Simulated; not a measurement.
# In2Nd6, PBE: a self-consistent calculation at fixed positions

Program: an electronic-structure code (development build), plane waves with its own PAW datasets. The cell matches entry 1538085 of the Crystallography Open Database, at 0.963 times its volume per atom.

## Input

Lengths are in Å, energies in eV and positions fractional. Keys for the starting density, mixing and convergence are left out.

```yaml
crystal:
  lattice:
    - [4.87793184, 4.87793184, 0.0]
    - [4.87793184, -4.87793184, 0.0]
    - [0.0, 0.0, 4.87793184]
  atoms:
    - { symbol: In, position: [0.0, 0.0, 0.0] }
    - { symbol: In, position: [0.5, 0.5, 0.0] }
    - { symbol: Nd, position: [0.25, 0.75, 0.5] }
    - { symbol: Nd, position: [0.75, 0.25, 0.5] }
    - { symbol: Nd, position: [0.25, 0.25, 0.5] }
    - { symbol: Nd, position: [0.75, 0.75, 0.5] }
    - { symbol: Nd, position: [0.0, 0.5, 0.0] }
    - { symbol: Nd, position: [0.5, 0.0, 0.0] }
kpoints:
  mp_grid: { grid: [3, 3, 4], shift: [0.5, 0.5, 0.0] }
magnetization:
  spin_polarized: true
scf:
  occupations: { method: fermi_dirac }
hamiltonian:
  pseudopotentials: { kind: paw }
  xc: pbe
basis:
  ecutwfc: 420
```

## Result

- Free energy: -55183.9404 eV per cell, -6897.9926 eV per atom (its zero depends on the PAW datasets)
- Energy extrapolated to zero smearing: -55183.5899 eV per cell
- Valence electrons: 110
- k-points at the start of the run: 19 (the crystal's symmetry wasn't imposed)
- Spin: collinear
- Total spin moment of the cell: about 23.4 μB

Electrons near each atom are the smooth valence density's integral over a sphere (radii in Å: In 1.40, Nd 1.40). The spheres may overlap, only waves up to 11 Å⁻¹ are summed, and the values aren't ionic charges. The spin moments are the program's own, from other spheres that don't overlap.

| Atom | Electrons | Spin moment, μB |
|---|---|---|
| In 1 | 11.55 | -0.06 |
| In 2 | 11.55 | -0.06 |
| Nd 3 | 11.66 | 3.65 |
| Nd 4 | 11.66 | 3.65 |
| Nd 5 | 11.66 | 3.64 |
| Nd 6 | 11.66 | 3.64 |
| Nd 7 | 11.66 | 3.65 |
| Nd 8 | 11.66 | 3.65 |

Long-wave Fourier components of the smooth valence density, as its integral over the cell times exp(-iG·r), in electrons:

| h k l | d, Å | Re | Im |
|---|---|---|---|
| 0 0 1 | 4.878 | 0.49 | 0.00 |
| 1 1 0 | 4.878 | 0.49 | 0.00 |
| 1 -1 0 | 4.878 | 0.49 | 0.00 |
| 0 2 0 | 3.449 | 1.70 | 0.00 |
| 1 1 1 | 3.449 | 1.70 | 0.00 |
| 1 1 -1 | 3.449 | 1.70 | 0.00 |
| 1 -1 1 | 3.449 | 1.70 | 0.00 |
| 1 -1 -1 | 3.449 | 1.70 | 0.00 |
| 2 0 0 | 3.449 | 1.70 | 0.00 |
| 0 2 1 | 2.816 | 50.4 | 0.00 |
| 0 2 -1 | 2.816 | 50.4 | 0.00 |
| 2 0 1 | 2.816 | 50.4 | 0.00 |
| 2 0 -1 | 2.816 | 50.4 | 0.00 |
| 0 0 2 | 2.439 | 41.4 | 0.00 |

This state isn't known to be the ground state. An open f shell has many self-consistent states, and a run often ends in a higher one.
